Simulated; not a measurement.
# O8Cd4Sn2, PBE: a self-consistent calculation at fixed positions

Program: an electronic-structure code (development build), plane waves with its own PAW datasets. The cell matches entry 1522049 of the Crystallography Open Database, at 0.987 times its volume per atom.

## Input

Lengths are in Å, energies in eV and positions fractional. Keys for the starting density, mixing and convergence are left out.

```yaml
crystal:
  lattice:
    - [5.522471, 0.0, 0.0]
    - [0.0, 9.846049, 0.0]
    - [0.0, 0.0, 3.179453]
  atoms:
    - { symbol: O, position: [0.37, 0.31, 0.0] }
    - { symbol: O, position: [0.63, 0.69, 0.0] }
    - { symbol: O, position: [0.87, 0.19, 0.0] }
    - { symbol: O, position: [0.13, 0.81, 0.0] }
    - { symbol: Cd, position: [0.058, 0.32, 0.5] }
    - { symbol: Cd, position: [0.942, 0.68, 0.5] }
    - { symbol: Cd, position: [0.558, 0.18, 0.5] }
    - { symbol: Cd, position: [0.442, 0.82, 0.5] }
    - { symbol: Sn, position: [0.0, 0.0, 0.0] }
    - { symbol: Sn, position: [0.5, 0.5, 0.0] }
    - { symbol: O, position: [0.21, 0.05, 0.5] }
    - { symbol: O, position: [0.79, 0.95, 0.5] }
    - { symbol: O, position: [0.71, 0.45, 0.5] }
    - { symbol: O, position: [0.29, 0.55, 0.5] }
kpoints:
  mp_grid: { grid: [3, 2, 6], shift: [0.5, 0.0, 0.5] }
magnetization:
  spin_polarized: false
scf:
  occupations: { method: fermi_dirac }
  lower_state_search: "off"
hamiltonian:
  pseudopotentials: { kind: paw }
  xc: pbe
basis:
  ecutwfc: 420
```

## Result

- Free energy: -49602.9856 eV per cell, -3543.0704 eV per atom (its zero depends on the PAW datasets)
- Energy extrapolated to zero smearing: -49602.9855 eV per cell
- Valence electrons: 156
- k-points at the start of the run: 12
- Spin: not polarised

Electrons near each atom are the smooth valence density's integral over a sphere (radii in Å: O 0.95, Cd 1.40, Sn 1.40). The spheres may overlap, only waves up to 11 Å⁻¹ are summed, and the values aren't ionic charges.

| Atom | Electrons |
|---|---|
| O 1 | 5.71 |
| O 2 | 5.71 |
| O 3 | 5.71 |
| O 4 | 5.71 |
| Cd 5 | 18.71 |
| Cd 6 | 18.71 |
| Cd 7 | 18.71 |
| Cd 8 | 18.71 |
| Sn 9 | 13.06 |
| Sn 10 | 13.06 |
| O 11 | 5.74 |
| O 12 | 5.74 |
| O 13 | 5.74 |
| O 14 | 5.74 |

Long-wave Fourier components of the smooth valence density, as its integral over the cell times exp(-iG·r), in electrons:

| h k l | d, Å | Re | Im |
|---|---|---|---|
| 0 2 0 | 4.923 | -19.5 | 0.00 |
| 1 1 0 | 4.817 | 5.65 | 0.00 |
| 1 -1 0 | 4.817 | 5.65 | 0.00 |
| 1 2 0 | 3.675 | 15.2 | 0.00 |
| 1 -2 0 | 3.675 | -15.2 | 0.00 |
| 0 0 1 | 3.179 | -39.1 | 0.00 |
| 1 3 0 | 2.821 | 53.9 | 0.00 |
| 1 -3 0 | 2.821 | 53.9 | 0.00 |
| 2 0 0 | 2.761 | 36.9 | 0.00 |
| 0 2 1 | 2.671 | 20.5 | 0.00 |
| 0 2 -1 | 2.671 | 20.5 | 0.00 |
| 2 1 0 | 2.659 | -16.9 | 0.00 |
| 2 -1 0 | 2.659 | 16.9 | 0.00 |
| 1 1 1 | 2.654 | 34.5 | 0.00 |

This state isn't known to be the ground state.
